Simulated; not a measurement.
# Ge2Fe4O7, PBE +U: a self-consistent calculation at fixed positions

Program: an electronic-structure code (development build), plane waves with its own PAW datasets. The cell is a crystal's, with a point defect. It was generated, and needn't be a real material.

## Input

Lengths are in Å, energies in eV and positions fractional. Keys for the starting density, mixing and convergence are left out.

```yaml
crystal:
  lattice:
    - [-0.004216, 4.112866, 4.122693]
    - [4.114867, 0.004444, 4.114034]
    - [4.119086, 4.108425, 0.000225]
  atoms:
    - { symbol: Ge, position: [0.148259, 0.108568, 0.094679] }
    - { symbol: Ge, position: [0.888678, 0.886609, 0.868022] }
    - { symbol: Fe, position: [0.517566, 0.464968, 0.482105], spin: 4.0 }
    - { symbol: Fe, position: [0.031423, 0.541308, 0.505618], spin: 4.0 }
    - { symbol: Fe, position: [0.564649, 0.481749, 0.998924], spin: 4.0 }
    - { symbol: Fe, position: [0.474408, 0.991503, 0.469272], spin: 4.0 }
    - { symbol: O, position: [0.243309, 0.272746, 0.205035] }
    - { symbol: O, position: [0.259319, 0.747536, 0.793315] }
    - { symbol: O, position: [0.777708, 0.236494, 0.752447] }
    - { symbol: O, position: [0.796116, 0.294363, 0.1848] }
    - { symbol: O, position: [0.773917, 0.75372, 0.730419] }
    - { symbol: O, position: [0.261989, 0.768773, 0.231358] }
    - { symbol: O, position: [0.761604, 0.738053, 0.242731] }
kpoints:
  mp_grid: { grid: [4, 4, 4], shift: [0.5, 0.5, 0.0] }
magnetization:
  spin_polarized: true
scf:
  occupations: { method: methfessel_paxton, width: 0.0607 }
  lower_state_search: "off"
hamiltonian:
  pseudopotentials: { kind: paw }
  xc: pbe
  hubbard:
    projectors: all-electron-ortho-atomic
    sites: [{ species: Fe, l: d, u_eff: 2.09 }]
total_charge: -2
basis:
  ecutwfc: 420
```

## Result

- Free energy: -30447.5388 eV per cell, -2342.1184 eV per atom (its zero depends on the PAW datasets)
- Energy extrapolated to zero smearing: -30447.5388 eV per cell
- Valence electrons: 136
- k-points at the start of the run: 32
- Spin: collinear
- Total spin moment of the cell: about 14.0 μB

Electrons near each atom are the smooth valence density's integral over a sphere (radii in Å: Ge 1.40, Fe 1.40, O 0.95). The spheres may overlap, only waves up to 11 Å⁻¹ are summed, and the values aren't ionic charges. The spin moments are the program's own, from other spheres that don't overlap.

| Atom | Electrons | Spin moment, μB |
|---|---|---|
| Ge 1 | 15.26 | 0.01 |
| Ge 2 | 15.12 | 0.01 |
| Fe 3 | 15.78 | 2.77 |
| Fe 4 | 16.21 | 2.73 |
| Fe 5 | 16.58 | 2.85 |
| Fe 6 | 15.80 | 3.00 |
| O 7 | 5.80 | 0.11 |
| O 8 | 5.81 | 0.10 |
| O 9 | 5.90 | 0.07 |
| O 10 | 6.00 | 0.14 |
| O 11 | 5.87 | 0.12 |
| O 12 | 6.01 | 0.09 |
| O 13 | 5.83 | 0.11 |

Long-wave Fourier components of the smooth valence density, as its integral over the cell times exp(-iG·r), in electrons:

| h k l | d, Å | Re | Im |
|---|---|---|---|
| 1 0 0 | 4.758 | -7.38 | 4.90 |
| 1 1 1 | 4.752 | 9.75 | -3.30 |
| 0 0 1 | 4.752 | -4.27 | -6.42 |
| 0 1 0 | 4.745 | -10.4 | 5.25 |
| 0 1 1 | 4.119 | -1.97 | -3.43 |
| 1 1 0 | 4.118 | 6.42 | -2.50 |
| 1 0 1 | 4.108 | -3.36 | 10.7 |
| 1 0 -1 | 2.915 | 24.0 | -2.28 |
| 2 1 1 | 2.912 | -13.2 | -4.26 |
| 1 2 1 | 2.909 | -12.4 | 20.3 |
| 1 1 2 | 2.909 | -19.6 | 1.88 |
| 1 -1 0 | 2.909 | 12.1 | -12.7 |
| 0 1 -1 | 2.905 | 21.4 | -6.51 |
| 2 1 0 | 2.486 | -26.9 | 14.0 |

This state isn't known to be the ground state.
